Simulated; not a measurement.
# IrN2C2S2, BLYP: a self-consistent calculation at fixed positions

Program: an electronic-structure code (development build), plane waves with its own PAW datasets. The cell is a known structure type with other elements put in, at an estimated volume. It was generated, and needn't be a real material.

## Input

Lengths are in Å, energies in eV and positions fractional. Keys for the starting density, mixing and convergence are left out.

```yaml
crystal:
  lattice:
    - [0.0, 3.740243, 0.0]
    - [5.351056, -1.870121, 0.0]
    - [1.752479, 0.0, -5.939048]
  atoms:
    - { symbol: Ir, position: [0.0, 0.0, 0.0] }
    - { symbol: "N", position: [0.86201, 0.72402, 0.82944] }
    - { symbol: "N", position: [0.13799, 0.27598, 0.17056] }
    - { symbol: C, position: [0.7618, 0.5236, 0.7829] }
    - { symbol: C, position: [0.2382, 0.4764, 0.2171] }
    - { symbol: S, position: [0.6218, 0.2436, 0.739] }
    - { symbol: S, position: [0.3782, 0.7564, 0.261] }
kpoints:
  mp_grid: { grid: [5, 4, 3], shift: [0.0, 0.0, 0.5] }
magnetization:
  spin_polarized: false
scf:
  occupations: { method: gaussian, width: 0.1363 }
  lower_state_search: "off"
hamiltonian:
  pseudopotentials: { kind: paw }
  xc: blyp
basis:
  ecutwfc: 420
```

## Result

- Free energy: -15046.2827 eV per cell, -2149.4690 eV per atom (its zero depends on the PAW datasets)
- Energy extrapolated to zero smearing: -15046.2653 eV per cell
- Valence electrons: 47
- k-points at the start of the run: 31
- Spin: not polarised

Electrons near each atom are the smooth valence density's integral over a sphere (radii in Å: Ir 1.40, N 1.02, C 1.06, S 1.32). The spheres may overlap, only waves up to 11 Å⁻¹ are summed, and the values aren't ionic charges.

| Atom | Electrons |
|---|---|
| Ir 1 | 15.97 |
| N 2 | 5.35 |
| N 3 | 5.35 |
| C 4 | 4.88 |
| C 5 | 4.88 |
| S 6 | 5.78 |
| S 7 | 5.78 |

Long-wave Fourier components of the smooth valence density, as its integral over the cell times exp(-iG·r), in electrons:

| h k l | d, Å | Re | Im |
|---|---|---|---|
| 0 0 1 | 5.939 | 19.6 | 0.00 |
| 0 1 0 | 5.132 | 6.48 | 0.00 |
| 0 1 1 | 4.577 | 11.4 | 0.00 |
| 1 -1 0 | 3.514 | 11.9 | 0.00 |
| 1 0 0 | 3.514 | 11.9 | 0.00 |
| 0 1 -1 | 3.432 | 10.3 | 0.00 |
| 1 -1 -1 | 3.162 | -0.23 | 0.00 |
| 1 0 1 | 3.162 | -0.23 | 0.00 |
| 0 0 2 | 2.970 | -2.73 | 0.00 |
| 0 1 2 | 2.959 | 7.82 | 0.00 |
| 1 0 -1 | 2.904 | 23.8 | 0.00 |
| 1 -1 1 | 2.904 | 23.8 | 0.00 |
| 0 2 1 | 2.644 | 10.3 | 0.00 |
| 0 2 0 | 2.566 | 2.46 | 0.00 |

This state isn't known to be the ground state.
